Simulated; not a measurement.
# Pt4Sb4Fe4, PBE: a self-consistent calculation at fixed positions

Program: an electronic-structure code (development build), plane waves with its own PAW datasets. The cell is disordered. It was generated, and needn't be a real material.

## Input

Lengths are in Å, energies in eV and positions fractional. Keys for the starting density, mixing and convergence are left out.

```yaml
crystal:
  lattice:
    - [7.962582, -1.47646, -0.756451]
    - [-0.775028, 6.557293, -0.067912]
    - [-0.746517, 1.713156, 5.817094]
  atoms:
    - { symbol: Pt, position: [0.818945, 0.115621, 0.705031] }
    - { symbol: Pt, position: [0.461247, 0.817878, 0.107928] }
    - { symbol: Pt, position: [0.333417, 0.874249, 0.491905] }
    - { symbol: Pt, position: [0.675476, 0.507012, 0.736833] }
    - { symbol: Sb, position: [0.101534, 0.548212, 0.150699] }
    - { symbol: Sb, position: [0.031609, 0.076941, 0.386879] }
    - { symbol: Sb, position: [0.806264, 0.746046, 0.117125] }
    - { symbol: Sb, position: [0.429043, 0.351289, 0.335289] }
    - { symbol: Fe, position: [0.702715, 0.223611, 0.201375] }
    - { symbol: Fe, position: [0.328913, 0.462191, 0.827172] }
    - { symbol: Fe, position: [0.158487, 0.00503, 0.893613] }
    - { symbol: Fe, position: [0.000491, 0.573569, 0.578057] }
kpoints:
  mp_grid: { grid: [3, 3, 3], shift: [0.0, 0.0, 0.5] }
magnetization:
  spin_polarized: false
scf:
  occupations: { method: fermi_dirac }
  lower_state_search: "off"
hamiltonian:
  pseudopotentials: { kind: paw }
  xc: pbe
basis:
  ecutwfc: 420
```

## Result

- Free energy: -93938.0256 eV per cell, -7828.1688 eV per atom (its zero depends on the PAW datasets)
- Energy extrapolated to zero smearing: -93937.4721 eV per cell
- Valence electrons: 196
- k-points at the start of the run: 14
- Spin: not polarised

Electrons near each atom are the smooth valence density's integral over a sphere (radii in Å: Pt 1.40, Sb 1.40, Fe 1.40). The spheres may overlap, only waves up to 11 Å⁻¹ are summed, and the values aren't ionic charges.

| Atom | Electrons |
|---|---|
| Pt 1 | 16.60 |
| Pt 2 | 16.66 |
| Pt 3 | 16.62 |
| Pt 4 | 16.62 |
| Sb 5 | 12.94 |
| Sb 6 | 12.94 |
| Sb 7 | 12.94 |
| Sb 8 | 12.90 |
| Fe 9 | 15.00 |
| Fe 10 | 14.98 |
| Fe 11 | 14.99 |
| Fe 12 | 15.04 |

Long-wave Fourier components of the smooth valence density, as its integral over the cell times exp(-iG·r), in electrons:

| h k l | d, Å | Re | Im |
|---|---|---|---|
| 1 0 0 | 7.629 | 3.36 | -3.89 |
| 0 1 0 | 6.151 | -5.34 | 4.46 |
| 0 0 1 | 5.751 | 1.28 | -3.01 |
| 1 -1 0 | 5.468 | -7.91 | -2.70 |
| 1 0 -1 | 5.085 | -7.87 | -6.16 |
| 1 -1 -1 | 4.864 | 9.69 | -5.28 |
| 0 1 1 | 4.767 | 1.54 | -0.20 |
| 1 1 0 | 4.312 | 23.6 | -4.30 |
| 1 0 1 | 4.220 | -11.5 | 11.1 |
| 2 0 0 | 3.815 | -9.79 | 9.46 |
| 0 1 -1 | 3.798 | -4.57 | 19.6 |
| 2 -1 0 | 3.656 | 2.33 | -6.20 |
| 2 -1 -1 | 3.654 | 10.7 | -4.40 |
| 1 1 1 | 3.534 | 3.66 | 15.5 |

This state isn't known to be the ground state.
